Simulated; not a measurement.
# Ga2Tl4, a composed functional: a self-consistent calculation at fixed positions

Program: an electronic-structure code (development build), plane waves with its own PAW datasets. The cell is a known structure type with other elements put in, then strained and with its atoms displaced. It was generated, and needn't be a real material.

## Input

Lengths are in Å, energies in eV and positions fractional. Keys for the starting density, mixing and convergence are left out.

```yaml
crystal:
  lattice:
    - [-0.007979, -0.00272, 5.451064]
    - [3.307211, -3.309648, 2.722308]
    - [3.325834, 3.320291, -2.73209]
  atoms:
    - { symbol: Ga, position: [0.234446, 0.987179, 0.973681] }
    - { symbol: Ga, position: [0.69142, 0.038126, 0.974816] }
    - { symbol: Tl, position: [0.678533, 0.419718, 0.801493] }
    - { symbol: Tl, position: [0.1151, 0.1597, 0.501108] }
    - { symbol: Tl, position: [0.323349, 0.527977, 0.203568] }
    - { symbol: Tl, position: [0.781046, 0.871214, 0.442613] }
kpoints:
  mp_grid: { grid: [4, 4, 4], shift: [0.0, 0.0, 0.5] }
magnetization:
  spin_polarized: false
scf:
  occupations: { method: fermi_dirac, width: 0.0293 }
  lower_state_search: "off"
hamiltonian:
  pseudopotentials: { kind: paw }
  xc: { exchange: { rpbe: 0.87, slater: 0.13 }, correlation: pbe }
basis:
  ecutwfc: 420
```

## Result

- Free energy: -53166.6762 eV per cell, -8861.1127 eV per atom (its zero depends on the PAW datasets)
- Energy extrapolated to zero smearing: -53166.6746 eV per cell
- Valence electrons: 78
- k-points at the start of the run: 32
- Spin: not polarised

Electrons near each atom are the smooth valence density's integral over a sphere (radii in Å: Ga 1.40, Tl 1.40). The spheres may overlap, only waves up to 11 Å⁻¹ are summed, and the values aren't ionic charges.

| Atom | Electrons |
|---|---|
| Ga 1 | 12.30 |
| Ga 2 | 12.34 |
| Tl 3 | 11.56 |
| Tl 4 | 11.53 |
| Tl 5 | 11.42 |
| Tl 6 | 11.54 |

Long-wave Fourier components of the smooth valence density, as its integral over the cell times exp(-iG·r), in electrons:

| h k l | d, Å | Re | Im |
|---|---|---|---|
| 0 0 1 | 4.696 | 8.63 | 0.07 |
| 0 1 0 | 4.681 | 15.3 | -5.87 |
| 1 0 -1 | 4.218 | -1.42 | -1.84 |
| 1 1 -1 | 4.212 | -4.00 | -1.24 |
| 1 0 0 | 4.208 | -2.16 | 2.31 |
| 1 1 0 | 4.205 | 6.70 | 0.58 |
| 0 1 1 | 3.317 | 12.3 | 1.04 |
| 0 1 -1 | 3.314 | -1.68 | -3.08 |
| 2 1 -1 | 2.725 | 6.46 | 2.62 |
| 1 0 -2 | 2.611 | 16.9 | 0.22 |
| 1 1 -2 | 2.609 | -11.2 | -2.20 |
| 1 -1 -1 | 2.605 | -26.7 | -1.94 |
| 1 1 1 | 2.604 | 16.4 | 4.08 |
| 1 0 1 | 2.604 | -16.9 | -2.44 |

This state isn't known to be the ground state.
